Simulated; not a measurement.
# Gd2Cr2As8, LDA: a self-consistent calculation at fixed positions

Program: an electronic-structure code (development build), plane waves with its own PAW datasets. The cell is a known structure type with other elements put in, at an estimated volume. It was generated, and needn't be a real material.

## Input

Lengths are in Å, energies in eV and positions fractional. Keys for the starting density, mixing and convergence are left out.

```yaml
crystal:
  lattice:
    - [-4.330772, 4.330772, 3.796339]
    - [4.330772, -4.330772, 3.796339]
    - [4.330772, 4.330772, -3.796339]
  atoms:
    - { symbol: Gd, position: [0.0, 0.0, 0.0] }
    - { symbol: Gd, position: [0.75, 0.25, 0.5] }
    - { symbol: Cr, position: [0.5, 0.5, 0.0] }
    - { symbol: Cr, position: [0.25, 0.75, 0.5] }
    - { symbol: As, position: [0.514, 0.332, 0.182] }
    - { symbol: As, position: [0.082, 0.4, 0.318] }
    - { symbol: As, position: [0.15, 0.332, 0.818] }
    - { symbol: As, position: [0.082, 0.764, 0.682] }
    - { symbol: As, position: [0.236, 0.918, 0.318] }
    - { symbol: As, position: [0.668, 0.486, 0.818] }
    - { symbol: As, position: [0.6, 0.918, 0.682] }
    - { symbol: As, position: [0.668, 0.85, 0.182] }
kpoints:
  mp_grid: { grid: [3, 3, 3], shift: [0.5, 0.5, 0.5] }
magnetization:
  spin_polarized: false
scf:
  occupations: { method: methfessel_paxton, width: 0.0208 }
  lower_state_search: "off"
hamiltonian:
  pseudopotentials: { kind: paw }
  xc: lda
basis:
  ecutwfc: 420
```

## Result

- Free energy: -63072.2727 eV per cell, -5256.0227 eV per atom (its zero depends on the PAW datasets)
- Energy extrapolated to zero smearing: -63072.2723 eV per cell
- Valence electrons: 184
- k-points at the start of the run: 6
- Spin: not polarised

Electrons near each atom are the smooth valence density's integral over a sphere (radii in Å: Gd 1.40, Cr 1.40, As 1.40). The spheres may overlap, only waves up to 11 Å⁻¹ are summed, and the values aren't ionic charges.

| Atom | Electrons |
|---|---|
| Gd 1 | 15.99 |
| Gd 2 | 15.99 |
| Cr 3 | 15.24 |
| Cr 4 | 15.24 |
| As 5 | 14.31 |
| As 6 | 14.31 |
| As 7 | 14.31 |
| As 8 | 14.31 |
| As 9 | 14.31 |
| As 10 | 14.31 |
| As 11 | 14.31 |
| As 12 | 14.31 |

Long-wave Fourier components of the smooth valence density, as its integral over the cell times exp(-iG·r), in electrons:

| h k l | d, Å | Re | Im |
|---|---|---|---|
| 0 1 0 | 5.710 | -2.33 | 2.33 |
| 0 1 -1 | 5.710 | -2.33 | -2.33 |
| 1 0 0 | 5.710 | -2.33 | -2.33 |
| 1 0 -1 | 5.710 | -2.33 | 2.33 |
| 1 -1 -1 | 4.331 | 66.4 | 0.00 |
| 1 -1 1 | 4.331 | 66.4 | 0.00 |
| 0 1 1 | 3.450 | -16.3 | -16.3 |
| 0 1 -2 | 3.450 | -16.3 | 16.3 |
| 1 0 1 | 3.450 | -16.3 | 16.3 |
| 1 0 -2 | 3.450 | -16.3 | -16.3 |
| 1 -2 0 | 3.450 | -16.3 | 16.3 |
| 1 -2 1 | 3.450 | -16.3 | -16.3 |
| 2 -1 0 | 3.450 | -16.3 | 16.3 |
| 2 -1 -1 | 3.450 | -16.3 | -16.3 |

This state isn't known to be the ground state.
